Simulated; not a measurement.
# Y2C2I2, PBE: a self-consistent calculation at fixed positions

Program: an electronic-structure code (development build), plane waves with its own PAW datasets. The cell is strained, with displaced atoms. It was generated, and needn't be a real material.

## Input

Lengths are in Å, energies in eV and positions fractional. Keys for the starting density, mixing and convergence are left out.

```yaml
crystal:
  lattice:
    - [-0.031732, 3.985978, -0.040968]
    - [3.702706, -2.022431, -0.02496]
    - [0.688089, 0.105744, -10.057089]
  atoms:
    - { symbol: "Y", position: [0.133363, 0.300168, 0.870597] }
    - { symbol: "Y", position: [0.847078, 0.731676, 0.137546] }
    - { symbol: C, position: [0.417838, 0.852323, 0.971042] }
    - { symbol: C, position: [0.55999, 0.146969, 0.025254] }
    - { symbol: I, position: [0.179159, 0.358712, 0.326184] }
    - { symbol: I, position: [0.82989, 0.662122, 0.667917] }
kpoints:
  mp_grid: { grid: [5, 5, 2], shift: [0.0, 0.5, 0.5] }
magnetization:
  spin_polarized: false
scf:
  occupations: { method: fermi_dirac }
  lower_state_search: "off"
hamiltonian:
  pseudopotentials: { kind: paw }
  xc: pbe
basis:
  ecutwfc: 420
```

## Result

- Free energy: -23229.9166 eV per cell, -3871.6528 eV per atom (its zero depends on the PAW datasets)
- Energy extrapolated to zero smearing: -23229.8854 eV per cell
- Valence electrons: 64
- k-points at the start of the run: 25
- Spin: not polarised

Electrons near each atom are the smooth valence density's integral over a sphere (radii in Å: Y 1.40, C 1.06, I 1.40). The spheres may overlap, only waves up to 11 Å⁻¹ are summed, and the values aren't ionic charges.

| Atom | Electrons |
|---|---|
| Y 1 | 8.94 |
| Y 2 | 8.92 |
| C 3 | 4.36 |
| C 4 | 4.35 |
| I 5 | 15.18 |
| I 6 | 15.15 |

Long-wave Fourier components of the smooth valence density, as its integral over the cell times exp(-iG·r), in electrons:

| h k l | d, Å | Re | Im |
|---|---|---|---|
| 0 0 1 | 10.046 | 5.68 | -0.53 |
| 0 0 2 | 5.023 | -10.4 | -0.36 |
| 0 1 0 | 3.675 | -13.2 | 1.17 |
| 0 1 1 | 3.545 | -0.70 | -0.39 |
| 1 -1 0 | 3.529 | 13.4 | 1.33 |
| 1 0 0 | 3.478 | 13.0 | -0.18 |
| 0 1 -1 | 3.365 | 15.5 | -1.13 |
| 1 -1 -1 | 3.350 | -14.7 | 1.57 |
| 0 0 3 | 3.349 | 17.2 | 2.13 |
| 1 0 1 | 3.346 | -14.6 | 0.29 |
| 1 -1 1 | 3.309 | 5.51 | 0.04 |
| 1 0 -1 | 3.230 | 5.35 | -1.04 |
| 0 1 2 | 3.087 | 32.6 | -2.18 |
| 1 0 2 | 2.939 | 13.9 | -0.14 |

This state isn't known to be the ground state.
